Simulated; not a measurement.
# MnSe, PBE: a self-consistent calculation at fixed positions

Program: an electronic-structure code (development build), plane waves with its own PAW datasets. The cell is a known structure type with other elements put in, then strained and with its atoms displaced. It was generated, and needn't be a real material.

## Input

Lengths are in Å, energies in eV and positions fractional. Keys for the starting density, mixing and convergence are left out.

```yaml
crystal:
  lattice:
    - [-0.024054, 2.647805, 2.657459]
    - [2.644527, -0.004307, 2.637711]
    - [2.674149, 2.657679, -0.033928]
  atoms:
    - { symbol: Mn, position: [0.00122, 0.103591, 0.942937] }
    - { symbol: Se, position: [0.505532, 0.53719, 0.43808] }
kpoints:
  mp_grid: { grid: [6, 6, 6], shift: [0.0, 0.5, 0.0] }
magnetization:
  spin_polarized: false
scf:
  occupations: { method: fermi_dirac }
  lower_state_search: "off"
hamiltonian:
  pseudopotentials: { kind: paw }
  xc: pbe
basis:
  ecutwfc: 420
```

## Result

- Free energy: -9366.7911 eV per cell, -4683.3955 eV per atom (its zero depends on the PAW datasets)
- Energy extrapolated to zero smearing: -9366.6811 eV per cell
- Valence electrons: 31
- k-points at the start of the run: 108
- Spin: not polarised

Electrons near each atom are the smooth valence density's integral over a sphere (radii in Å: Mn 1.40, Se 1.40). The spheres may overlap, only waves up to 11 Å⁻¹ are summed, and the values aren't ionic charges.

| Atom | Electrons |
|---|---|
| Mn 1 | 14.22 |
| Se 2 | 15.10 |

Long-wave Fourier components of the smooth valence density, as its integral over the cell times exp(-iG·r), in electrons:

| h k l | d, Å | Re | Im |
|---|---|---|---|
| 0 0 1 | 3.104 | -0.34 | -0.49 |
| 1 0 0 | 3.088 | -0.48 | 0.31 |
| 0 1 0 | 3.058 | -2.37 | -3.89 |
| 1 1 1 | 3.052 | -0.88 | -4.50 |
| 0 1 1 | 2.671 | 19.1 | -1.26 |
| 1 1 0 | 2.664 | 17.2 | -8.54 |
| 1 0 1 | 2.655 | 18.3 | 6.74 |
| 1 0 -1 | 1.905 | 13.4 | -5.61 |
| 0 1 -1 | 1.885 | 9.71 | -10.3 |
| 1 1 2 | 1.885 | 13.5 | 3.97 |
| 1 -1 0 | 1.881 | 12.8 | 5.70 |
| 2 1 1 | 1.876 | 14.0 | -1.53 |
| 1 2 1 | 1.867 | 11.3 | -6.55 |
| 0 1 2 | 1.620 | 0.58 | -2.72 |

This state isn't known to be the ground state.
